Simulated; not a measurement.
# Cd2SiPS6, r2SCAN: a self-consistent calculation at fixed positions

Program: an electronic-structure code (development build), plane waves with its own PAW datasets. The cell is a crystal's, with a point defect. It was generated, and needn't be a real material.

## Input

Lengths are in Å, energies in eV and positions fractional. Keys for the starting density, mixing and convergence are left out.

```yaml
crystal:
  lattice:
    - [3.160564, 5.433709, 0.00744]
    - [-3.137361, 5.420313, -0.001999]
    - [-3.135243, 1.805581, 6.55023]
  atoms:
    - { symbol: Cd, position: [0.336492, 0.308759, 0.000889] }
    - { symbol: Cd, position: [0.65642, 0.636669, 0.001101] }
    - { symbol: Si, position: [0.078642, 0.877577, 0.16971] }
    - { symbol: P, position: [0.952425, 0.112394, 0.818916] }
    - { symbol: S, position: [0.803922, 0.103464, 0.291365] }
    - { symbol: S, position: [0.089158, 0.508, 0.260014] }
    - { symbol: S, position: [0.412199, 0.793412, 0.275498] }
    - { symbol: S, position: [0.258045, 0.882461, 0.735658] }
    - { symbol: S, position: [0.906481, 0.491317, 0.743161] }
    - { symbol: S, position: [0.60311, 0.165458, 0.734861] }
kpoints:
  mp_grid: { grid: [4, 4, 3], shift: [0.0, 0.5, 0.0] }
magnetization:
  spin_polarized: false
scf:
  occupations: { method: fermi_dirac, width: 0.1357 }
  lower_state_search: "off"
hamiltonian:
  pseudopotentials: { kind: paw }
  xc: r2scan
basis:
  ecutwfc: 500
```

## Result

- Free energy: -23374.0239 eV per cell, -2337.4024 eV per atom (its zero depends on the PAW datasets)
- Energy extrapolated to zero smearing: -23373.8849 eV per cell
- Valence electrons: 85
- k-points at the start of the run: 24
- Spin: not polarised

Electrons near each atom are the smooth valence density's integral over a sphere (radii in Å: Cd 1.40, Si 1.40, P 1.39, S 1.32). The spheres may overlap, only waves up to 11 Å⁻¹ are summed, and the values aren't ionic charges.

| Atom | Electrons |
|---|---|
| Cd 1 | 18.52 |
| Cd 2 | 18.64 |
| Si 3 | 4.35 |
| P 4 | 5.31 |
| S 5 | 5.31 |
| S 6 | 5.34 |
| S 7 | 5.47 |
| S 8 | 5.44 |
| S 9 | 5.41 |
| S 10 | 5.31 |

Long-wave Fourier components of the smooth valence density, as its integral over the cell times exp(-iG·r), in electrons:

| h k l | d, Å | Re | Im |
|---|---|---|---|
| 0 0 1 | 6.554 | 35.6 | 0.76 |
| 1 0 0 | 5.263 | -11.5 | -0.42 |
| 0 1 1 | 5.238 | -10.0 | -1.17 |
| 1 1 0 | 5.230 | -8.40 | -4.59 |
| 1 0 -1 | 4.765 | -12.3 | -0.61 |
| 0 1 0 | 4.762 | -11.5 | -2.63 |
| 1 1 1 | 4.753 | -9.42 | -3.80 |
| 1 0 1 | 3.658 | -16.5 | -1.05 |
| 0 1 2 | 3.643 | -15.6 | -1.57 |
| 1 1 -1 | 3.641 | -15.3 | -2.50 |
| 0 0 2 | 3.277 | 9.30 | 1.56 |
| 0 1 -1 | 3.190 | -17.5 | -3.67 |
| 1 1 2 | 3.186 | -13.6 | 0.03 |
| 1 0 -2 | 3.186 | -15.9 | -1.16 |

This state isn't known to be the ground state.
